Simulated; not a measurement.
# Cu4Si2Ho2Se8, r2SCAN: a self-consistent calculation at fixed positions

Program: an electronic-structure code (development build), plane waves with its own PAW datasets. The cell is a known structure type with other elements put in, at an estimated volume. It was generated, and needn't be a real material.

## Input

Lengths are in Å, energies in eV and positions fractional. Keys for the starting density, mixing and convergence are left out.

```yaml
crystal:
  lattice:
    - [7.982499, 0.0, 0.0]
    - [0.0, 6.805653, 0.0]
    - [0.0, 0.0, 6.521732]
  atoms:
    - { symbol: Cu, position: [0.25258, 0.17753, 0.4935] }
    - { symbol: Cu, position: [0.24742, 0.82247, 0.9935] }
    - { symbol: Cu, position: [0.74742, 0.17753, 0.4935] }
    - { symbol: Cu, position: [0.75258, 0.82247, 0.9935] }
    - { symbol: Si, position: [0.0, 0.3227, 0.0001] }
    - { symbol: Si, position: [0.5, 0.6773, 0.5001] }
    - { symbol: Ho, position: [0.0, 0.6544, 0.5008] }
    - { symbol: Ho, position: [0.5, 0.3456, 0.0008] }
    - { symbol: Se, position: [0.2286, 0.1643, 0.121] }
    - { symbol: Se, position: [0.2714, 0.8357, 0.621] }
    - { symbol: Se, position: [0.7714, 0.1643, 0.121] }
    - { symbol: Se, position: [0.7286, 0.8357, 0.621] }
    - { symbol: Se, position: [0.0, 0.3083, 0.6574] }
    - { symbol: Se, position: [0.5, 0.6917, 0.1574] }
    - { symbol: Se, position: [0.0, 0.6368, 0.1078] }
    - { symbol: Se, position: [0.5, 0.3632, 0.6078] }
kpoints:
  mp_grid: { grid: [3, 3, 3], shift: [0.5, 0.0, 0.5] }
magnetization:
  spin_polarized: false
scf:
  occupations: { method: fermi_dirac }
  lower_state_search: standard
hamiltonian:
  pseudopotentials: { kind: paw }
  xc: r2scan
basis:
  ecutwfc: 500
```

## Result

- Free energy: -94293.9719 eV per cell, -5893.3732 eV per atom (its zero depends on the PAW datasets)
- Energy extrapolated to zero smearing: -94293.5390 eV per cell
- Valence electrons: 254
- k-points at the start of the run: 8
- Spin: not polarised

Electrons near each atom are the smooth valence density's integral over a sphere (radii in Å: Cu 1.40, Si 1.40, Ho 1.40, Se 1.40). The spheres may overlap, only waves up to 11 Å⁻¹ are summed, and the values aren't ionic charges.

| Atom | Electrons |
|---|---|
| Cu 1 | 18.51 |
| Cu 2 | 18.51 |
| Cu 3 | 18.51 |
| Cu 4 | 18.51 |
| Si 5 | 3.76 |
| Si 6 | 3.76 |
| Ho 7 | 19.22 |
| Ho 8 | 19.22 |
| Se 9 | 15.33 |
| Se 10 | 15.33 |
| Se 11 | 15.33 |
| Se 12 | 15.33 |
| Se 13 | 15.38 |
| Se 14 | 15.38 |
| Se 15 | 15.38 |
| Se 16 | 15.38 |

Long-wave Fourier components of the smooth valence density, as its integral over the cell times exp(-iG·r), in electrons:

| h k l | d, Å | Re | Im |
|---|---|---|---|
| 0 1 0 | 6.806 | 7.94 | 0.00 |
| 1 1 0 | 5.179 | 0.00 | 14.3 |
| 1 -1 0 | 5.179 | 0.00 | -14.3 |
| 1 0 1 | 5.051 | -17.3 | 0.89 |
| 1 0 -1 | 5.051 | -17.3 | -0.89 |
| 0 1 1 | 4.709 | -0.66 | 24.5 |
| 0 1 -1 | 4.709 | 0.66 | 24.5 |
| 1 1 1 | 4.056 | 11.6 | 0.27 |
| 1 1 -1 | 4.056 | 11.6 | -0.27 |
| 1 -1 1 | 4.056 | 11.6 | 0.27 |
| 1 -1 -1 | 4.056 | 11.6 | -0.27 |
| 2 0 0 | 3.991 | -27.5 | 0.00 |
| 2 1 0 | 3.443 | -92.6 | 0.00 |
| 2 -1 0 | 3.443 | -92.6 | 0.00 |

This state isn't known to be the ground state.
